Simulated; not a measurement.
# F8Sr, LDA: a self-consistent calculation at fixed positions

Program: an electronic-structure code (development build), plane waves with its own PAW datasets. The system is an isolated atom, molecule or cluster in a periodic box.

## Input

Lengths are in Å, energies in eV and positions fractional. Keys for the starting density, mixing and convergence are left out.

```yaml
crystal:
  lattice:
    - [13.947007, 0.0, 0.0]
    - [0.0, 13.220181, 0.0]
    - [0.0, 0.0, 13.428553]
  atoms:
    - { symbol: F, position: [0.591822802, 0.394908343, 0.654948843], spin: 0.1111 }
    - { symbol: F, position: [0.491075426, 0.497675799, 0.311974575], spin: 0.1111 }
    - { symbol: F, position: [0.506421557, 0.311836277, 0.440987147], spin: 0.1111 }
    - { symbol: F, position: [0.679428944, 0.479589165, 0.464075339], spin: 0.1111 }
    - { symbol: F, position: [0.418175606, 0.564613688, 0.688025425], spin: 0.1111 }
    - { symbol: F, position: [0.376257806, 0.655955503, 0.453527985], spin: 0.1111 }
    - { symbol: F, position: [0.583888034, 0.688163723, 0.541796035], spin: 0.1111 }
    - { symbol: F, position: [0.320571056, 0.422442591, 0.544545486], spin: 0.1111 }
    - { symbol: Sr, position: [0.500135342, 0.503909226, 0.515069382], spin: 0.1111 }
kpoints:
  mp_grid: { grid: [1, 1, 1], shift: [0.0, 0.0, 0.0] }
magnetization:
  spin_polarized: true
scf:
  occupations: { method: fermi_dirac }
hamiltonian:
  pseudopotentials: { kind: paw }
  xc: lda
basis:
  ecutwfc: 420
total_charge: 1
```

## Result

- Free energy: -9762.2203 eV per cell, -1084.6911 eV per atom (its zero depends on the PAW datasets)
- Energy extrapolated to zero smearing: -9761.7831 eV per cell
- Valence electrons: 65
- k-points at the start of the run: 1
- Spin: collinear
- Total spin moment of the cell: about 7.0 μB

Electrons near each atom are the smooth valence density's integral over a sphere (radii in Å: F 0.96, Sr 1.40). The spheres may overlap, only waves up to 11 Å⁻¹ are summed, and the values aren't ionic charges. The spin moments are the program's own, from other spheres that don't overlap.

| Atom | Electrons | Spin moment, μB |
|---|---|---|
| F 1 | 6.28 | 0.86 |
| F 2 | 6.27 | 0.87 |
| F 3 | 6.27 | 0.88 |
| F 4 | 6.29 | 0.83 |
| F 5 | 6.27 | 0.86 |
| F 6 | 6.26 | 0.89 |
| F 7 | 6.28 | 0.86 |
| F 8 | 6.27 | 0.88 |
| Sr 9 | 7.88 | -0.01 |

Long-wave Fourier components of the smooth valence density, as its integral over the cell times exp(-iG·r), in electrons:

| h k l | d, Å | Re | Im |
|---|---|---|---|
| 1 0 0 | 13.947 | -51.1 | -1.08 |
| 0 0 1 | 13.429 | -50.8 | 4.19 |
| 0 1 0 | 13.220 | -49.3 | 0.21 |
| 1 0 1 | 9.674 | 39.3 | -2.30 |
| 1 0 -1 | 9.674 | 38.1 | 2.75 |
| 1 1 0 | 9.595 | 40.6 | 0.72 |
| 1 -1 0 | 9.595 | 35.5 | 1.47 |
| 0 1 1 | 9.421 | 36.4 | -4.06 |
| 0 1 -1 | 9.421 | 37.9 | 2.97 |
| 1 1 1 | 7.807 | -28.4 | 2.77 |
| 1 1 -1 | 7.807 | -27.9 | -1.71 |
| 1 -1 1 | 7.807 | -30.1 | 1.31 |
| 1 -1 -1 | 7.807 | -23.2 | -2.82 |
| 2 0 0 | 6.973 | 22.2 | 0.66 |

This state isn't known to be the ground state.
